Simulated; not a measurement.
# LiTb2, r2SCAN: a self-consistent calculation at fixed positions

Program: an electronic-structure code (development build), plane waves with its own PAW datasets. The cell is a known structure type with other elements put in, at an estimated volume. It was generated, and needn't be a real material.

## Input

Lengths are in Å, energies in eV and positions fractional. Keys for the starting density, mixing and convergence are left out.

```yaml
crystal:
  lattice:
    - [0.0, 3.12396393, 3.12396393]
    - [3.12396393, 0.0, 3.12396393]
    - [3.12396393, 3.12396393, 0.0]
  atoms:
    - { symbol: Li, position: [0.0, 0.0, 0.0] }
    - { symbol: Tb, position: [0.25, 0.25, 0.25], spin: 6.0 }
    - { symbol: Tb, position: [0.75, 0.75, 0.75], spin: 6.0 }
kpoints:
  mp_grid: { grid: [5, 5, 5], shift: [0.0, 0.0, 0.0] }
magnetization:
  spin_polarized: true
scf:
  occupations: { method: fermi_dirac }
hamiltonian:
  pseudopotentials: { kind: paw }
  xc: r2scan
basis:
  ecutwfc: 500
```

## Result

- Free energy: -20116.1243 eV per cell, -6705.3748 eV per atom (its zero depends on the PAW datasets)
- Energy extrapolated to zero smearing: -20116.0598 eV per cell
- Valence electrons: 41
- k-points at the start of the run: 63 (the crystal's symmetry wasn't imposed)
- Spin: collinear
- Total spin moment of the cell: about 14.0 μB

Electrons near each atom are the smooth valence density's integral over a sphere (radii in Å: Li 1.40, Tb 1.40). The spheres may overlap, only waves up to 11 Å⁻¹ are summed, and the values aren't ionic charges. The spin moments are the program's own, from other spheres that don't overlap.

| Atom | Electrons | Spin moment, μB |
|---|---|---|
| Li 1 | 3.46 | 0.20 |
| Tb 2 | 17.01 | 6.35 |
| Tb 3 | 17.01 | 6.35 |

Long-wave Fourier components of the smooth valence density, as its integral over the cell times exp(-iG·r), in electrons:

| h k l | d, Å | Re | Im |
|---|---|---|---|
| 0 0 1 | 3.607 | 2.07 | 0.00 |
| 0 1 0 | 3.607 | 2.07 | 0.00 |
| 1 0 0 | 3.607 | 2.07 | 0.00 |
| 1 1 1 | 3.607 | 2.07 | 0.00 |
| 0 1 1 | 3.124 | -21.7 | 0.00 |
| 1 0 1 | 3.124 | -21.7 | 0.00 |
| 1 1 0 | 3.124 | -21.7 | 0.00 |
| 0 1 -1 | 2.209 | 18.7 | 0.00 |
| 1 0 -1 | 2.209 | 18.7 | 0.00 |
| 1 1 2 | 2.209 | 18.7 | 0.00 |
| 1 2 1 | 2.209 | 18.7 | 0.00 |
| 1 -1 0 | 2.209 | 18.7 | 0.00 |
| 2 1 1 | 2.209 | 18.7 | 0.00 |
| 1 1 -1 | 1.884 | 1.37 | 0.01 |

This state isn't known to be the ground state. An open f shell has many self-consistent states, and a run often ends in a higher one.
